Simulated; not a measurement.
# Na4O8Ga4, a composed functional: a self-consistent calculation at fixed positions

Program: an electronic-structure code (development build), plane waves with its own PAW datasets. The cell matches entry 1535667 of the Crystallography Open Database, at 1.013 times its volume per atom.

## Input

Lengths are in Å, energies in eV and positions fractional. Keys for the starting density, mixing and convergence are left out.

```yaml
crystal:
  lattice:
    - [5.52175897, 0.0, 0.0]
    - [0.0, 7.2371399, 0.0]
    - [0.0, 0.0, 5.3208947]
  atoms:
    - { symbol: Na, position: [0.5659, 0.8769, 0.0111] }
    - { symbol: Na, position: [0.4341, 0.1231, 0.5111] }
    - { symbol: Na, position: [0.9341, 0.3769, 0.5111] }
    - { symbol: Na, position: [0.0659, 0.6231, 0.0111] }
    - { symbol: O, position: [0.3847, 0.1649, 0.08] }
    - { symbol: O, position: [0.6153, 0.8351, 0.58] }
    - { symbol: O, position: [0.1153, 0.6649, 0.58] }
    - { symbol: O, position: [0.8847, 0.3351, 0.08] }
    - { symbol: O, position: [0.9636, 0.9136, 0.1584] }
    - { symbol: O, position: [0.0364, 0.0864, 0.6584] }
    - { symbol: O, position: [0.5364, 0.4136, 0.6584] }
    - { symbol: O, position: [0.4636, 0.5864, 0.1584] }
    - { symbol: Ga, position: [0.0633, 0.126, 0.0] }
    - { symbol: Ga, position: [0.9367, 0.874, 0.5] }
    - { symbol: Ga, position: [0.4367, 0.626, 0.5] }
    - { symbol: Ga, position: [0.5633, 0.374, 0.0] }
kpoints:
  mp_grid: { grid: [3, 3, 4], shift: [0.0, 0.0, 0.5] }
magnetization:
  spin_polarized: false
scf:
  occupations: { method: gaussian, width: 0.0657 }
  lower_state_search: "off"
hamiltonian:
  pseudopotentials: { kind: paw }
  xc: { exchange: { b88: 0.31, slater: 0.69 }, correlation: pbe }
basis:
  ecutwfc: 420
```

## Result

- Free energy: -25141.8582 eV per cell, -1571.3661 eV per atom (its zero depends on the PAW datasets)
- Energy extrapolated to zero smearing: -25141.8582 eV per cell
- Valence electrons: 136
- k-points at the start of the run: 8
- Spin: not polarised

Electrons near each atom are the smooth valence density's integral over a sphere (radii in Å: Na 1.40, O 0.95, Ga 1.40). The spheres may overlap, only waves up to 11 Å⁻¹ are summed, and the values aren't ionic charges.

| Atom | Electrons |
|---|---|
| Na 1 | 8.44 |
| Na 2 | 8.44 |
| Na 3 | 8.44 |
| Na 4 | 8.44 |
| O 5 | 5.69 |
| O 6 | 5.69 |
| O 7 | 5.69 |
| O 8 | 5.69 |
| O 9 | 5.70 |
| O 10 | 5.70 |
| O 11 | 5.70 |
| O 12 | 5.70 |
| Ga 13 | 13.40 |
| Ga 14 | 13.40 |
| Ga 15 | 13.40 |
| Ga 16 | 13.40 |

Long-wave Fourier components of the smooth valence density, as its integral over the cell times exp(-iG·r), in electrons:

| h k l | d, Å | Re | Im |
|---|---|---|---|
| 1 1 0 | 4.390 | 17.2 | 0.00 |
| 1 -1 0 | 4.390 | 17.2 | 0.00 |
| 0 1 1 | 4.287 | 1.87 | -18.8 |
| 0 1 -1 | 4.287 | -1.87 | -18.8 |
| 0 2 0 | 3.619 | -0.09 | 0.00 |
| 1 1 1 | 3.386 | 0.61 | -5.97 |
| 1 1 -1 | 3.386 | -0.61 | -5.97 |
| 1 -1 1 | 3.386 | 0.61 | -5.97 |
| 1 -1 -1 | 3.386 | -0.61 | -5.97 |
| 1 2 0 | 3.027 | -39.1 | 0.00 |
| 1 -2 0 | 3.027 | 39.1 | 0.00 |
| 2 0 0 | 2.761 | 58.9 | 0.00 |
| 0 0 2 | 2.660 | 60.8 | -32.7 |
| 1 2 1 | 2.631 | 15.5 | -36.6 |

This state isn't known to be the ground state.
